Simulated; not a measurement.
# LaBr, PBE: a self-consistent calculation at fixed positions

Program: an electronic-structure code (development build), plane waves with its own PAW datasets. The cell is a known structure type with other elements put in, at an estimated volume. It was generated, and needn't be a real material.

## Input

Lengths are in Å, energies in eV and positions fractional. Keys for the starting density, mixing and convergence are left out.

```yaml
crystal:
  lattice:
    - [0.0, 3.177523, 3.177523]
    - [3.177523, 0.0, 3.177523]
    - [3.177523, 3.177523, 0.0]
  atoms:
    - { symbol: La, position: [0.0, 0.0, 0.0] }
    - { symbol: Br, position: [0.5, 0.5, 0.5] }
kpoints:
  mp_grid: { grid: [5, 5, 5], shift: [0.0, 0.0, 0.0] }
magnetization:
  spin_polarized: false
scf:
  occupations: { method: gaussian, width: 0.0592 }
  lower_state_search: "off"
hamiltonian:
  pseudopotentials: { kind: paw }
  xc: pbe
basis:
  ecutwfc: 420
```

## Result

- Free energy: -9035.5993 eV per cell, -4517.7996 eV per atom (its zero depends on the PAW datasets)
- Energy extrapolated to zero smearing: -9035.5929 eV per cell
- Valence electrons: 18
- k-points at the start of the run: 10
- Spin: not polarised

Electrons near each atom are the smooth valence density's integral over a sphere (radii in Å: La 1.40, Br 1.40). The spheres may overlap, only waves up to 11 Å⁻¹ are summed, and the values aren't ionic charges.

| Atom | Electrons |
|---|---|
| La 1 | 8.22 |
| Br 2 | 6.13 |

Long-wave Fourier components of the smooth valence density, as its integral over the cell times exp(-iG·r), in electrons:

| h k l | d, Å | Re | Im |
|---|---|---|---|
| 0 0 1 | 3.669 | 1.53 | 0.00 |
| 0 1 0 | 3.669 | 1.53 | 0.00 |
| 1 0 0 | 3.669 | 1.53 | 0.00 |
| 1 1 1 | 3.669 | 1.53 | 0.00 |
| 0 1 1 | 3.178 | 7.45 | 0.00 |
| 1 0 1 | 3.178 | 7.45 | 0.00 |
| 1 1 0 | 3.178 | 7.45 | 0.00 |
| 0 1 -1 | 2.247 | 3.47 | 0.00 |
| 1 0 -1 | 2.247 | 3.47 | 0.00 |
| 1 1 2 | 2.247 | 3.47 | 0.00 |
| 1 -1 0 | 2.247 | 3.47 | 0.00 |
| 1 2 1 | 2.247 | 3.47 | 0.00 |
| 2 1 1 | 2.247 | 3.47 | 0.00 |
| 0 1 2 | 1.916 | 0.64 | 0.00 |

This state isn't known to be the ground state.
